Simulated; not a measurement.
# Cr2O2Cl2, a composed functional: a self-consistent calculation at fixed positions

Program: an electronic-structure code (development build), plane waves with its own PAW datasets. The cell is a known structure type with other elements put in, at an estimated volume. It was generated, and needn't be a real material.

## Input

Lengths are in Å, energies in eV and positions fractional. Keys for the starting density, mixing and convergence are left out.

```yaml
crystal:
  lattice:
    - [3.594319, 0.0, 0.0]
    - [0.0, 3.58439, 0.0]
    - [0.0, 0.0, 7.615588]
  atoms:
    - { symbol: Cr, position: [0.0, 0.5, 0.07], spin: 3.0 }
    - { symbol: Cr, position: [0.5, 0.0, 0.93], spin: -3.0 }
    - { symbol: O, position: [0.0, 0.0, 0.94] }
    - { symbol: O, position: [0.5, 0.5, 0.06] }
    - { symbol: Cl, position: [0.0, 0.0, 0.3] }
    - { symbol: Cl, position: [0.5, 0.5, 0.7] }
kpoints:
  mp_grid: { grid: [3, 3, 1], shift: [0, 0, 0] }
magnetization:
  spin_polarized: true
scf:
  occupations: { method: cold, width: 0.0207 }
hamiltonian:
  pseudopotentials: { kind: paw }
  xc:
    exchange: pbe
    correlation: pbe
    exx: { coeff: 0.351, omega: 0.317 }
total_charge: -1
basis:
  ecutwfc: 420
```

## Result

The hybrid ran on the mesh above. Its free energy and density were then corrected to a 5×5×3 mesh, by adding the change that a PBE run showed between the two meshes.

- Free energy: -10044.9088 eV per cell, -1674.1515 eV per atom (its zero depends on the PAW datasets)
- Valence electrons: 55
- k-points at the start of the run: 4
- Spin: collinear
- Total spin moment of the cell: about 0.3 μB

Electrons near each atom are the smooth valence density's integral over a sphere (radii in Å: Cr 1.40, O 0.95, Cl 1.28). The spheres may overlap, only waves up to 11 Å⁻¹ are summed, and the values aren't ionic charges. The spin moments are the program's own, from other spheres that don't overlap.

| Atom | Electrons | Spin moment, μB |
|---|---|---|
| Cr 1 | 14.54 | 2.65 |
| Cr 2 | 14.45 | -2.47 |
| O 3 | 6.01 | -0.09 |
| O 4 | 6.00 | 0.08 |
| Cl 5 | 6.35 | 0.00 |
| Cl 6 | 6.33 | 0.03 |

Long-wave Fourier components of the smooth valence density, as its integral over the cell times exp(-iG·r), in electrons:

| h k l | d, Å | Re | Im |
|---|---|---|---|
| 0 0 1 | 7.616 | 30.1 | -0.04 |
| 0 0 2 | 3.808 | 13.4 | 0.00 |
| 1 0 0 | 3.594 | 0.12 | 0.00 |
| 0 1 0 | 3.584 | -0.06 | 0.00 |
| 1 0 1 | 3.251 | 0.07 | -12.3 |
| 1 0 -1 | 3.251 | 0.07 | 12.3 |
| 0 1 1 | 3.243 | -0.07 | 4.30 |
| 0 1 -1 | 3.243 | -0.07 | -4.30 |
| 1 0 2 | 2.614 | 0.05 | -4.25 |
| 1 0 -2 | 2.614 | 0.05 | 4.25 |
| 0 1 2 | 2.610 | -0.04 | 22.1 |
| 0 1 -2 | 2.610 | -0.04 | -22.1 |
| 0 0 3 | 2.538 | 11.8 | -0.03 |
| 1 1 0 | 2.538 | -3.23 | 0.00 |

This state isn't known to be the ground state.
